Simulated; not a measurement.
# Ce4As4Rh4, PBE: a self-consistent calculation at fixed positions

Program: an electronic-structure code (development build), plane waves with its own PAW datasets. The cell is strained, with displaced atoms. It was generated, and needn't be a real material.

## Input

Lengths are in Å, energies in eV and positions fractional. Keys for the starting density, mixing and convergence are left out.

```yaml
crystal:
  lattice:
    - [7.441464, -0.094091, 0.234367]
    - [-0.053796, 4.158402, 0.096569]
    - [0.229086, 0.165099, 7.214324]
  atoms:
    - { symbol: Ce, position: [0.957006, 0.258251, 0.735088] }
    - { symbol: Ce, position: [0.487039, 0.755572, 0.238934] }
    - { symbol: Ce, position: [0.49902, 0.279615, 0.761151] }
    - { symbol: Ce, position: [0.016069, 0.791696, 0.26768] }
    - { symbol: As, position: [0.235191, 0.213895, 0.096574] }
    - { symbol: As, position: [0.24185, 0.797631, 0.592392] }
    - { symbol: As, position: [0.710975, 0.218179, 0.461346] }
    - { symbol: As, position: [0.79528, 0.759119, 0.931846] }
    - { symbol: Rh, position: [0.280643, 0.231937, 0.448392] }
    - { symbol: Rh, position: [0.218419, 0.758739, 0.904862] }
    - { symbol: Rh, position: [0.803105, 0.24156, 0.105964] }
    - { symbol: Rh, position: [0.719101, 0.747967, 0.584134] }
kpoints:
  mp_grid: { grid: [3, 4, 3], shift: [0.0, 0.5, 0.5] }
magnetization:
  spin_polarized: false
scf:
  occupations: { method: fermi_dirac }
  lower_state_search: "off"
hamiltonian:
  pseudopotentials: { kind: paw }
  xc: pbe
basis:
  ecutwfc: 420
```

## Result

- Free energy: -71346.7582 eV per cell, -5945.5632 eV per atom (its zero depends on the PAW datasets)
- Energy extrapolated to zero smearing: -71346.5623 eV per cell
- Valence electrons: 176
- k-points at the start of the run: 18
- Spin: not polarised

Electrons near each atom are the smooth valence density's integral over a sphere (radii in Å: Ce 1.40, As 1.40, Rh 1.40). The spheres may overlap, only waves up to 11 Å⁻¹ are summed, and the values aren't ionic charges.

| Atom | Electrons |
|---|---|
| Ce 1 | 9.60 |
| Ce 2 | 9.44 |
| Ce 3 | 9.56 |
| Ce 4 | 9.58 |
| As 5 | 14.54 |
| As 6 | 15.12 |
| As 7 | 14.95 |
| As 8 | 14.56 |
| Rh 9 | 16.86 |
| Rh 10 | 16.61 |
| Rh 11 | 16.53 |
| Rh 12 | 16.87 |

Long-wave Fourier components of the smooth valence density, as its integral over the cell times exp(-iG·r), in electrons:

| h k l | d, Å | Re | Im |
|---|---|---|---|
| 1 0 0 | 7.428 | 4.38 | -0.68 |
| 0 0 1 | 7.197 | -4.79 | 4.20 |
| 1 0 1 | 5.343 | 13.7 | -0.81 |
| 1 0 -1 | 5.011 | 16.2 | -0.43 |
| 0 1 0 | 4.154 | 12.6 | -0.10 |
| 2 0 0 | 3.714 | -62.7 | 3.46 |
| 0 1 1 | 3.674 | -22.9 | 0.59 |
| 1 -1 0 | 3.669 | 0.38 | -8.64 |
| 0 0 2 | 3.599 | 25.2 | -10.7 |
| 1 1 0 | 3.583 | 4.29 | -1.23 |
| 0 1 -1 | 3.526 | 17.9 | 7.87 |
| 2 0 1 | 3.390 | 7.75 | 6.86 |
| 1 0 2 | 3.323 | 5.35 | 1.35 |
| 1 1 1 | 3.304 | 0.47 | 0.68 |

This state isn't known to be the ground state.
